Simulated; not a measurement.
# LuH3, a composed functional: a self-consistent calculation at fixed positions

Program: an electronic-structure code (development build), plane waves with its own PAW datasets. The system is an isolated atom, molecule or cluster in a periodic box.

## Input

Lengths are in Å, energies in eV and positions fractional. Keys for the starting density, mixing and convergence are left out.

```yaml
crystal:
  lattice:
    - [11.192154, 0.0, 0.0]
    - [0.0, 11.192154, 0.0]
    - [0.0, 0.0, 11.192154]
  atoms:
    - { symbol: Lu, position: [0.5, 0.5, 0.5] }
    - { symbol: H, position: [0.684264309, 0.5, 0.5] }
    - { symbol: H, position: [0.407867845, 0.659577573, 0.5] }
    - { symbol: H, position: [0.407867845, 0.340422427, 0.5] }
kpoints:
  mp_grid: { grid: [1, 1, 1], shift: [0.0, 0.0, 0.0] }
magnetization:
  spin_polarized: false
scf:
  occupations: { method: fermi_dirac, width: 0.0892 }
  lower_state_search: "off"
hamiltonian:
  pseudopotentials: { kind: paw }
  xc: { exchange: { rpw86: 0.89, rpbe: 0.11 }, correlation: pbesol }
basis:
  ecutwfc: 420
```

## Result

- Free energy: -14856.6902 eV per cell, -3714.1726 eV per atom (its zero depends on the PAW datasets)
- Energy extrapolated to zero smearing: -14856.6902 eV per cell
- Valence electrons: 28
- k-points at the start of the run: 1
- Spin: not polarised

Electrons near each atom are the smooth valence density's integral over a sphere (radii in Å: Lu 1.40, H 0.66). The spheres may overlap, only waves up to 11 Å⁻¹ are summed, and the values aren't ionic charges.

| Atom | Electrons |
|---|---|
| Lu 1 | 22.65 |
| H 2 | 0.64 |
| H 3 | 0.64 |
| H 4 | 0.64 |

Long-wave Fourier components of the smooth valence density, as its integral over the cell times exp(-iG·r), in electrons:

| h k l | d, Å | Re | Im |
|---|---|---|---|
| 0 0 1 | 11.192 | -27.2 | 0.00 |
| 0 1 0 | 11.192 | -25.9 | 0.00 |
| 1 0 0 | 11.192 | -25.9 | -0.24 |
| 0 1 1 | 7.914 | 25.2 | 0.00 |
| 0 1 -1 | 7.914 | 25.2 | 0.00 |
| 1 0 1 | 7.914 | 25.2 | 0.22 |
| 1 0 -1 | 7.914 | 25.2 | 0.22 |
| 1 1 0 | 7.914 | 24.1 | -0.42 |
| 1 -1 0 | 7.914 | 24.1 | -0.42 |
| 1 1 1 | 6.462 | -23.5 | 0.40 |
| 1 1 -1 | 6.462 | -23.5 | 0.40 |
| 1 -1 1 | 6.462 | -23.5 | 0.40 |
| 1 -1 -1 | 6.462 | -23.5 | 0.40 |
| 0 0 2 | 5.596 | 25.1 | 0.00 |

This state isn't known to be the ground state.
